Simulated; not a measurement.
# NiO2, PBE +U with spin-orbit coupling: a self-consistent calculation at fixed positions

Program: an electronic-structure code (development build), plane waves with its own PAW datasets. The cell is a known structure type with other elements put in, then strained and with its atoms displaced. It was generated, and needn't be a real material.

## Input

Lengths are in Å, energies in eV and positions fractional. Keys for the starting density, mixing and convergence are left out.

```yaml
crystal:
  lattice:
    - [-0.008705, 2.214206, 2.251894]
    - [2.123573, 0.048214, 2.194974]
    - [2.14021, 2.173923, 0.031577]
  atoms:
    - { symbol: Ni, position: [0.003391, 0.993892, 0.007509], spin: 2, spin_axis: [-0.71791, 0.69611, -0.00614] }
    - { symbol: O, position: [0.251529, 0.242356, 0.260853] }
    - { symbol: O, position: [0.740347, 0.771553, 0.732534] }
kpoints:
  mp_grid: { grid: [7, 7, 7], shift: [0.5, 0.5, 0.5] }
magnetization:
  noncollinear: true
  spin_orbit: true
scf:
  occupations: { method: gaussian, width: 0.1059 }
hamiltonian:
  pseudopotentials: { kind: paw_fr }
  xc: pbe
  hubbard:
    projectors: all-electron-ortho-atomic
    sites: [{ species: Ni, l: d, u_eff: 6.67 }]
basis:
  ecutwfc: 420
```

## Result

- Free energy: -6965.3888 eV per cell, -2321.7963 eV per atom (its zero depends on the PAW datasets)
- Energy extrapolated to zero smearing: -6965.3834 eV per cell
- Valence electrons: 30
- k-points at the start of the run: 343
- Spin: spinor wavefunctions
- Total spin moment of the cell: about (-0.2, 1.5, 1.4) μB

Electrons near each atom are the smooth valence density's integral over a sphere (radii in Å: Ni 1.38, O 0.95). The spheres may overlap, only waves up to 11 Å⁻¹ are summed, and the values aren't ionic charges. The spin moments are the program's own, under a smooth weight round each atom that overlaps its neighbours', so an atom can show some of a neighbour's spin and they needn't add up to the total.

| Atom | Electrons | Spin moment (x, y, z), μB |
|---|---|---|
| Ni 1 | 19.81 | -0.15, 1.30, 1.16 |
| O 2 | 5.79 | -0.04, 0.37, 0.33 |
| O 3 | 5.80 | -0.04, 0.37, 0.33 |

Eigenvalues of the Hubbard occupation matrices (spin and orbital together):

- Ni 1 3d: 0.37 0.41 0.44 0.93 0.97 0.98 0.99 0.99 1.00 1.00

Long-wave Fourier components of the smooth valence density, as its integral over the cell times exp(-iG·r), in electrons:

| h k l | d, Å | Re | Im |
|---|---|---|---|
| 1 0 0 | 2.546 | 12.1 | -0.27 |
| 1 1 1 | 2.533 | 12.5 | -0.37 |
| 0 0 1 | 2.486 | 11.5 | -0.58 |
| 0 1 0 | 2.460 | 12.8 | 0.43 |
| 1 1 0 | 2.206 | 4.43 | 0.32 |
| 1 0 1 | 2.169 | 4.41 | -1.07 |
| 0 1 1 | 2.136 | 4.36 | 0.06 |
| 2 1 1 | 1.579 | 12.3 | -0.31 |
| 1 0 -1 | 1.544 | 12.0 | 0.23 |
| 1 2 1 | 1.526 | 11.7 | -0.09 |
| 1 1 2 | 1.525 | 11.7 | -0.53 |
| 1 -1 0 | 1.519 | 11.6 | -0.22 |
| 0 1 -1 | 1.516 | 11.5 | 0.44 |
| 2 1 0 | 1.343 | 6.63 | -0.03 |

This state isn't known to be the ground state.
